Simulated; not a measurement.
# U10Ge6, r2SCAN: a self-consistent calculation at fixed positions

Program: an electronic-structure code (development build), plane waves with its own PAW datasets. The cell matches entry 1538684 of the Crystallography Open Database, at 1.000 times its volume per atom.

## Input

Lengths are in Å, energies in eV and positions fractional. Keys for the starting density, mixing and convergence are left out.

```yaml
crystal:
  lattice:
    - [8.577, 0.0, 0.0]
    - [-4.2885, 7.4279, 0.0]
    - [0.0, 0.0, 5.79]
  atoms:
    - { symbol: U, position: [0.24, 0.0, 0.25] }
    - { symbol: U, position: [0.24, 0.24, 0.75] }
    - { symbol: U, position: [0.0, 0.24, 0.25] }
    - { symbol: U, position: [0.76, 0.0, 0.75] }
    - { symbol: U, position: [0.76, 0.76, 0.25] }
    - { symbol: U, position: [0.0, 0.76, 0.75] }
    - { symbol: U, position: [0.3333, 0.6667, 0.0] }
    - { symbol: U, position: [0.6666, 0.3333, 0.5] }
    - { symbol: U, position: [0.6667, 0.3333, 0.0] }
    - { symbol: U, position: [0.3334, 0.6667, 0.5] }
    - { symbol: Ge, position: [0.62, 0.0, 0.25] }
    - { symbol: Ge, position: [0.62, 0.62, 0.75] }
    - { symbol: Ge, position: [0.0, 0.62, 0.25] }
    - { symbol: Ge, position: [0.38, 0.0, 0.75] }
    - { symbol: Ge, position: [0.38, 0.38, 0.25] }
    - { symbol: Ge, position: [0.0, 0.38, 0.75] }
kpoints:
  mp_grid: { grid: [3, 3, 3], shift: [0.0, 0.0, 0.5] }
magnetization:
  spin_polarized: false
scf:
  occupations: { method: fermi_dirac, width: 0.1319 }
  lower_state_search: standard
hamiltonian:
  pseudopotentials: { kind: paw }
  xc: r2scan
basis:
  ecutwfc: 500
```

## Result

- Free energy: -166807.4315 eV per cell, -10425.4645 eV per atom (its zero depends on the PAW datasets)
- Energy extrapolated to zero smearing: -166805.9904 eV per cell
- Valence electrons: 224
- k-points at the start of the run: 10
- Spin: not polarised

Electrons near each atom are the smooth valence density's integral over a sphere (radii in Å: U 1.40, Ge 1.40). The spheres may overlap, only waves up to 11 Å⁻¹ are summed, and the values aren't ionic charges.

| Atom | Electrons |
|---|---|
| U 1 | 10.88 |
| U 2 | 10.88 |
| U 3 | 10.88 |
| U 4 | 10.88 |
| U 5 | 10.88 |
| U 6 | 10.88 |
| U 7 | 11.07 |
| U 8 | 11.07 |
| U 9 | 11.07 |
| U 10 | 11.07 |
| Ge 11 | 13.19 |
| Ge 12 | 13.18 |
| Ge 13 | 13.18 |
| Ge 14 | 13.19 |
| Ge 15 | 13.18 |
| Ge 16 | 13.18 |

Long-wave Fourier components of the smooth valence density, as the integral over the cell of the density times exp(-iG·r), in electrons:

| h k l | d, Å | Re | Im |
|---|---|---|---|
| 0 1 0 | 7.428 | -9.03 | 0.00 |
| 1 0 0 | 7.428 | -9.05 | 0.00 |
| 1 -1 0 | 7.428 | -9.05 | 0.00 |
| 1 1 0 | 4.288 | -12.3 | 0.00 |
| 1 -2 0 | 4.288 | -12.3 | 0.00 |
| 2 -1 0 | 4.288 | -12.3 | 0.00 |
| 0 2 0 | 3.714 | -5.09 | 0.00 |
| 2 0 0 | 3.714 | -5.07 | 0.00 |
| 2 -2 0 | 3.714 | -5.07 | 0.00 |
| 1 1 1 | 3.446 | 24.8 | 0.00 |
| 1 1 -1 | 3.446 | -24.8 | 0.00 |
| 1 -2 1 | 3.446 | 24.8 | 0.00 |
| 1 -2 -1 | 3.446 | -24.8 | 0.00 |
| 2 -1 1 | 3.446 | -24.8 | 0.00 |

This state isn't known to be the ground state.
